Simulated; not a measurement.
# V2Cl4, PBEsol +U: a self-consistent calculation at fixed positions

Program: an electronic-structure code (development build), plane waves with its own PAW datasets. The cell is a known structure type with other elements put in, at an estimated volume. It was generated, and needn't be a real material.

## Input

Lengths are in Å, energies in eV and positions fractional. Keys for the starting density, mixing and convergence are left out.

```yaml
crystal:
  lattice:
    - [5.93929546, 0.0, 0.0]
    - [0.0, 5.93929546, 0.0]
    - [0.0, 0.0, 3.90420583]
  atoms:
    - { symbol: V, position: [0.0, 0.0, 0.0], spin: 3.0 }
    - { symbol: V, position: [0.5, 0.5, 0.5], spin: 3.0 }
    - { symbol: Cl, position: [0.304, 0.304, 0.0] }
    - { symbol: Cl, position: [0.696, 0.696, 0.0] }
    - { symbol: Cl, position: [0.804, 0.196, 0.5] }
    - { symbol: Cl, position: [0.196, 0.804, 0.5] }
kpoints:
  mp_grid: { grid: [3, 3, 5], shift: [0.0, 0.0, 0.5] }
magnetization:
  spin_polarized: true
scf:
  occupations: { method: fermi_dirac }
hamiltonian:
  pseudopotentials: { kind: paw }
  xc: pbesol
  hubbard:
    projectors: all-electron-ortho-atomic
    sites: [{ species: V, l: d, u_eff: 6.12 }]
basis:
  ecutwfc: 420
```

## Result

- Free energy: -10016.3288 eV per cell, -1669.3881 eV per atom (its zero depends on the PAW datasets)
- Energy extrapolated to zero smearing: -10016.3288 eV per cell
- Valence electrons: 54
- k-points at the start of the run: 9
- Spin: collinear
- Total spin moment of the cell: about 6.0 μB

Electrons near each atom are the smooth valence density's integral over a sphere (radii in Å: V 1.40, Cl 1.28). The spheres may overlap, only waves up to 11 Å⁻¹ are summed, and the values aren't ionic charges. The spin moments are the program's own, from other spheres that don't overlap.

| Atom | Electrons | Spin moment, μB |
|---|---|---|
| V 1 | 11.72 | 2.57 |
| V 2 | 11.72 | 2.57 |
| Cl 3 | 6.27 | -0.02 |
| Cl 4 | 6.27 | -0.02 |
| Cl 5 | 6.27 | -0.02 |
| Cl 6 | 6.27 | -0.02 |

Long-wave Fourier components of the smooth valence density, as the integral over the cell of the density times exp(-iG·r), in electrons:

| h k l | d, Å | Re | Im |
|---|---|---|---|
| 1 1 0 | 4.200 | 21.9 | 0.00 |
| 1 -1 0 | 4.200 | 21.9 | 0.00 |
| 0 1 1 | 3.263 | 12.2 | 0.00 |
| 0 1 -1 | 3.263 | 12.2 | 0.00 |
| 1 0 1 | 3.263 | 12.2 | 0.00 |
| 1 0 -1 | 3.263 | 12.2 | 0.00 |
| 0 2 0 | 2.970 | 5.81 | 0.00 |
| 2 0 0 | 2.970 | 5.81 | 0.00 |
| 1 1 1 | 2.860 | -11.6 | 0.00 |
| 1 1 -1 | 2.860 | -11.6 | 0.00 |
| 1 -1 1 | 2.860 | 11.6 | 0.00 |
| 1 -1 -1 | 2.860 | 11.6 | 0.00 |
| 1 2 0 | 2.656 | 6.85 | 0.00 |
| 1 -2 0 | 2.656 | -6.85 | 0.00 |

This state isn't known to be the ground state.
